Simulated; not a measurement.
# SnH6K2O6, a composed functional: a self-consistent calculation at fixed positions

Program: an electronic-structure code (development build), plane waves with its own PAW datasets. The cell is strained, with displaced atoms. It was generated, and needn't be a real material.

## Input

Lengths are in Å, energies in eV and positions fractional. Keys for the starting density, mixing and convergence are left out.

```yaml
crystal:
  lattice:
    - [3.303015, 1.920225, 4.285504]
    - [-3.38313, 1.842222, 4.381337]
    - [-0.10761, -4.025823, 4.449855]
  atoms:
    - { symbol: Sn, position: [0.001975, 0.003405, 0.990852] }
    - { symbol: H, position: [0.245367, 0.353133, 0.797025] }
    - { symbol: H, position: [0.794987, 0.243747, 0.364327] }
    - { symbol: H, position: [0.369959, 0.79355, 0.228637] }
    - { symbol: H, position: [0.759969, 0.632091, 0.198499] }
    - { symbol: H, position: [0.19332, 0.754502, 0.646947] }
    - { symbol: H, position: [0.634714, 0.185177, 0.774869] }
    - { symbol: K, position: [0.292145, 0.298327, 0.276566] }
    - { symbol: K, position: [0.706069, 0.704762, 0.727967] }
    - { symbol: O, position: [0.292368, 0.184243, 0.793911] }
    - { symbol: O, position: [0.822963, 0.285424, 0.178901] }
    - { symbol: O, position: [0.171558, 0.812295, 0.292024] }
    - { symbol: O, position: [0.704471, 0.813671, 0.196547] }
    - { symbol: O, position: [0.200889, 0.723438, 0.823399] }
    - { symbol: O, position: [0.828356, 0.191058, 0.7134] }
kpoints:
  mp_grid: { grid: [4, 4, 4], shift: [0.5, 0.5, 0.5] }
magnetization:
  spin_polarized: false
scf:
  occupations: { method: gaussian, width: 0.183 }
  lower_state_search: "off"
hamiltonian:
  pseudopotentials: { kind: paw }
  xc:
    exchange: { pbe: { weight: 1.0, kappa: 0.779, mu: 0.2311 } }
    correlation: pbe
basis:
  ecutwfc: 420
```

## Result

- Free energy: -12623.1521 eV per cell, -841.5435 eV per atom (its zero depends on the PAW datasets)
- Energy extrapolated to zero smearing: -12623.1521 eV per cell
- Valence electrons: 74
- k-points at the start of the run: 32
- Spin: not polarised

Electrons near each atom are the smooth valence density's integral over a sphere (radii in Å: Sn 1.40, H 0.66, K 1.40, O 0.95). The spheres may overlap, only waves up to 11 Å⁻¹ are summed, and the values aren't ionic charges.

| Atom | Electrons |
|---|---|
| Sn 1 | 12.65 |
| H 2 | 1.15 |
| H 3 | 0.92 |
| H 4 | 0.85 |
| H 5 | 0.99 |
| H 6 | 0.92 |
| H 7 | 0.85 |
| K 8 | 7.82 |
| K 9 | 7.83 |
| O 10 | 5.88 |
| O 11 | 5.79 |
| O 12 | 5.75 |
| O 13 | 5.80 |
| O 14 | 5.82 |
| O 15 | 5.79 |

Long-wave Fourier components of the smooth valence density, as its integral over the cell times exp(-iG·r), in electrons:

| h k l | d, Å | Re | Im |
|---|---|---|---|
| 0 0 1 | 5.463 | 14.4 | 0.77 |
| 0 1 0 | 5.284 | 13.1 | -0.13 |
| 1 0 0 | 5.272 | 13.3 | -0.48 |
| 0 1 1 | 4.472 | 8.42 | 1.33 |
| 1 1 1 | 4.368 | 10.9 | 0.09 |
| 1 0 1 | 4.316 | 8.39 | 0.23 |
| 1 1 0 | 4.302 | 8.90 | -1.47 |
| 1 0 -1 | 3.424 | 9.52 | 0.36 |
| 0 1 -1 | 3.358 | 9.31 | -0.77 |
| 1 -1 0 | 3.341 | 10.4 | 0.64 |
| 1 1 2 | 2.913 | 4.90 | 2.39 |
| 1 -1 -1 | 2.892 | 6.12 | 0.06 |
| 1 1 -1 | 2.855 | 5.40 | -1.38 |
| 1 2 1 | 2.854 | 3.22 | 0.31 |

This state isn't known to be the ground state.
